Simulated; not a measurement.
# SmSbSe4Sn4, PBE: a self-consistent calculation at fixed positions

Program: an electronic-structure code (development build), plane waves with its own PAW datasets. The cell is a stack of two films. It was generated, and needn't be a real material.

## Input

Lengths are in Å, energies in eV and positions fractional. Keys for the starting density, mixing and convergence are left out.

```yaml
crystal:
  lattice:
    - [4.224206, 0.012002, 0.004061]
    - [2.101708, -3.635774, 0.005996]
    - [0.018706, -0.021093, 19.433103]
  atoms:
    - { symbol: Sm, position: [0.261321, 0.078225, 0.052477] }
    - { symbol: Sb, position: [0.011365, 0.777966, 0.148624] }
    - { symbol: Se, position: [0.720855, 0.783304, 0.283032] }
    - { symbol: Se, position: [0.347375, 0.423885, 0.671044] }
    - { symbol: Sn, position: [0.010044, 0.131194, 0.335385] }
    - { symbol: Sn, position: [0.672884, 0.806945, 0.731748] }
    - { symbol: Se, position: [0.682151, 0.737337, 0.533116] }
    - { symbol: Se, position: [0.443016, 0.440998, 0.910755] }
    - { symbol: Sn, position: [0.056512, 0.036435, 0.467531] }
    - { symbol: Sn, position: [0.723562, 0.812818, 0.852044] }
kpoints:
  mp_grid: { grid: [5, 5, 1], shift: [0.5, 0.0, 0.0] }
magnetization:
  spin_polarized: false
scf:
  occupations: { method: fermi_dirac }
  lower_state_search: "off"
hamiltonian:
  pseudopotentials: { kind: paw }
  xc: pbe
basis:
  ecutwfc: 420
```

## Result

- Free energy: -60695.8881 eV per cell, -6069.5888 eV per atom (its zero depends on the PAW datasets)
- Energy extrapolated to zero smearing: -60695.3698 eV per cell
- Valence electrons: 151
- k-points at the start of the run: 13
- Spin: not polarised

Electrons near each atom are the smooth valence density's integral over a sphere (radii in Å: Sm 1.40, Sb 1.40, Se 1.40, Sn 1.40). The spheres may overlap, only waves up to 11 Å⁻¹ are summed, and the values aren't ionic charges.

| Atom | Electrons |
|---|---|
| Sm 1 | 13.72 |
| Sb 2 | 13.15 |
| Se 3 | 15.06 |
| Se 4 | 14.97 |
| Sn 5 | 12.39 |
| Sn 6 | 12.45 |
| Se 7 | 14.93 |
| Se 8 | 15.05 |
| Sn 9 | 12.26 |
| Sn 10 | 12.50 |

Long-wave Fourier components of the smooth valence density, as its integral over the cell times exp(-iG·r), in electrons:

| h k l | d, Å | Re | Im |
|---|---|---|---|
| 0 0 1 | 19.433 | -3.10 | 3.24 |
| 0 0 2 | 9.716 | -4.89 | 4.55 |
| 0 0 3 | 6.478 | -0.62 | 3.13 |
| 0 0 4 | 4.858 | -0.60 | -4.43 |
| 0 0 5 | 3.887 | -53.3 | -2.22 |
| 1 0 0 | 3.663 | -3.75 | 11.6 |
| 1 1 0 | 3.645 | -19.7 | 4.34 |
| 0 1 0 | 3.642 | 12.7 | 27.7 |
| 1 0 1 | 3.600 | -9.62 | -48.3 |
| 1 0 -1 | 3.599 | -8.90 | 20.2 |
| 1 1 1 | 3.584 | -14.8 | 7.19 |
| 0 1 1 | 3.581 | -4.04 | -27.6 |
| 1 1 -1 | 3.581 | 17.0 | 22.3 |
| 0 1 -1 | 3.578 | -5.70 | 19.4 |

This state isn't known to be the ground state.
